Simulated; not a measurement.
# Sn2Li2Pd4, PBE: a self-consistent calculation at fixed positions

Program: an electronic-structure code (development build), plane waves with its own PAW datasets. The cell is a slab in vacuum. It was generated, and needn't be a real material.

## Input

Lengths are in Å, energies in eV and positions fractional. Keys for the starting density, mixing and convergence are left out.

```yaml
crystal:
  lattice:
    - [4.499473, 0.0, 0.0]
    - [-2.475392, -3.706499, 0.0]
    - [0.0, 0.0, 23.80316539]
  atoms:
    - { symbol: Sn, position: [0.296561, 0.683481, 0.4717584] }
    - { symbol: Sn, position: [0.646016, 0.388745, 0.64290464] }
    - { symbol: Li, position: [0.592997, 0.283365, 0.40938722] }
    - { symbol: Li, position: [0.118423, 0.094644, 0.54523241] }
    - { symbol: Pd, position: [0.305585, 0.666676, 0.35709536], spin: 1.0 }
    - { symbol: Pd, position: [0.68242, 0.373411, 0.50692221], spin: 1.0 }
    - { symbol: Pd, position: [0.046431, 0.054106, 0.43081701], spin: 1.0 }
    - { symbol: Pd, position: [0.362507, 0.704062, 0.58592157], spin: 1.0 }
kpoints:
  mp_grid: { grid: [5, 5, 1], shift: [0.5, 0.0, 0.0] }
magnetization:
  spin_polarized: true
scf:
  occupations: { method: gaussian, width: 0.0392 }
hamiltonian:
  pseudopotentials: { kind: paw }
  xc: pbe
efield:
  axis: 3
  dipole_correction: true
  amplitude: 0.089
basis:
  ecutwfc: 420
```

## Result

- Free energy: -40349.6841 eV per cell, -5043.7105 eV per atom (its zero depends on the PAW datasets)
- Energy extrapolated to zero smearing: -40349.6825 eV per cell
- Valence electrons: 106
- k-points at the start of the run: 13
- Spin: collinear, with every site's spin moment under 0.01 μB

Electrons near each atom are the smooth valence density's integral over a sphere (radii in Å: Sn 1.40, Li 1.40, Pd 1.40). The spheres may overlap, only waves up to 11 Å⁻¹ are summed, and the values aren't ionic charges.

| Atom | Electrons |
|---|---|
| Sn 1 | 12.56 |
| Sn 2 | 12.05 |
| Li 3 | 3.46 |
| Li 4 | 3.11 |
| Pd 5 | 17.06 |
| Pd 6 | 17.43 |
| Pd 7 | 17.36 |
| Pd 8 | 17.23 |

Long-wave Fourier components of the smooth valence density, as its integral over the cell times exp(-iG·r), in electrons:

| h k l | d, Å | Re | Im |
|---|---|---|---|
| 0 0 1 | 23.803 | -88.1 | -3.93 |
| 0 0 2 | 11.902 | 46.2 | 6.12 |
| 0 0 3 | 7.934 | -6.05 | -6.14 |
| 0 0 4 | 5.951 | -12.5 | 5.29 |
| 0 0 5 | 4.761 | 8.24 | -5.53 |
| 0 0 6 | 3.967 | 4.92 | 7.61 |
| 1 -1 0 | 3.949 | -14.3 | 4.30 |
| 1 -1 1 | 3.896 | 21.6 | -3.53 |
| 1 -1 -1 | 3.896 | -0.16 | -1.49 |
| 1 -1 2 | 3.748 | -14.5 | 2.68 |
| 1 -1 -2 | 3.748 | 8.47 | -7.02 |
| 1 0 0 | 3.742 | -14.8 | -16.4 |
| 0 1 0 | 3.707 | -17.1 | 9.77 |
| 1 0 1 | 3.696 | -2.71 | 3.41 |

This state isn't known to be the ground state.
